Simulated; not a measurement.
# CaMg2Sb2, PBE: a self-consistent calculation at fixed positions

Program: an electronic-structure code (development build), plane waves with its own PAW datasets. The cell matches entry 7221200 of the Crystallography Open Database, at 0.989 times its volume per atom.

## Input

Lengths are in Å, energies in eV and positions fractional. Keys for the starting density, mixing and convergence are left out.

```yaml
crystal:
  lattice:
    - [4.642537, 0.0, 0.0]
    - [-2.321268, 4.020556, 0.0]
    - [0.0, 0.0, 7.551594]
  atoms:
    - { symbol: Ca, position: [0.0, 0.0, 0.0] }
    - { symbol: Mg, position: [0.3333, 0.6667, 0.6315] }
    - { symbol: Mg, position: [0.6667, 0.3333, 0.3685] }
    - { symbol: Sb, position: [0.3333, 0.6667, 0.246] }
    - { symbol: Sb, position: [0.6667, 0.3333, 0.754] }
kpoints:
  mp_grid: { grid: [5, 5, 3], shift: [0.0, 0.0, 0.0] }
magnetization:
  spin_polarized: false
scf:
  occupations: { method: fermi_dirac }
  lower_state_search: "off"
hamiltonian:
  pseudopotentials: { kind: paw }
  xc: pbe
basis:
  ecutwfc: 420
```

## Result

- Free energy: -18637.0342 eV per cell, -3727.4068 eV per atom (its zero depends on the PAW datasets)
- Energy extrapolated to zero smearing: -18637.0335 eV per cell
- Valence electrons: 60
- k-points at the start of the run: 24
- Spin: not polarised

Electrons near each atom are the smooth valence density's integral over a sphere (radii in Å: Ca 1.40, Mg 1.40, Sb 1.40). The spheres may overlap, only waves up to 11 Å⁻¹ are summed, and the values aren't ionic charges.

| Atom | Electrons |
|---|---|
| Ca 1 | 8.37 |
| Mg 2 | 8.91 |
| Mg 3 | 8.91 |
| Sb 4 | 13.29 |
| Sb 5 | 13.29 |

Long-wave Fourier components of the smooth valence density, as its integral over the cell times exp(-iG·r), in electrons:

| h k l | d, Å | Re | Im |
|---|---|---|---|
| 0 0 1 | 7.552 | -3.02 | 0.00 |
| 0 1 0 | 4.021 | -12.1 | 0.00 |
| 1 0 0 | 4.021 | -12.1 | 0.00 |
| 1 -1 0 | 4.021 | -12.1 | 0.00 |
| 0 0 2 | 3.776 | -15.8 | 0.00 |
| 0 1 1 | 3.549 | 19.2 | 0.00 |
| 0 1 -1 | 3.549 | 3.22 | 0.00 |
| 1 0 1 | 3.549 | 3.22 | 0.00 |
| 1 0 -1 | 3.549 | 19.2 | 0.00 |
| 1 -1 1 | 3.549 | 19.2 | 0.00 |
| 1 -1 -1 | 3.549 | 3.23 | 0.00 |
| 0 1 2 | 2.752 | 26.4 | 0.00 |
| 0 1 -2 | 2.752 | 1.52 | 0.00 |
| 1 0 2 | 2.752 | 1.52 | 0.00 |

This state isn't known to be the ground state.
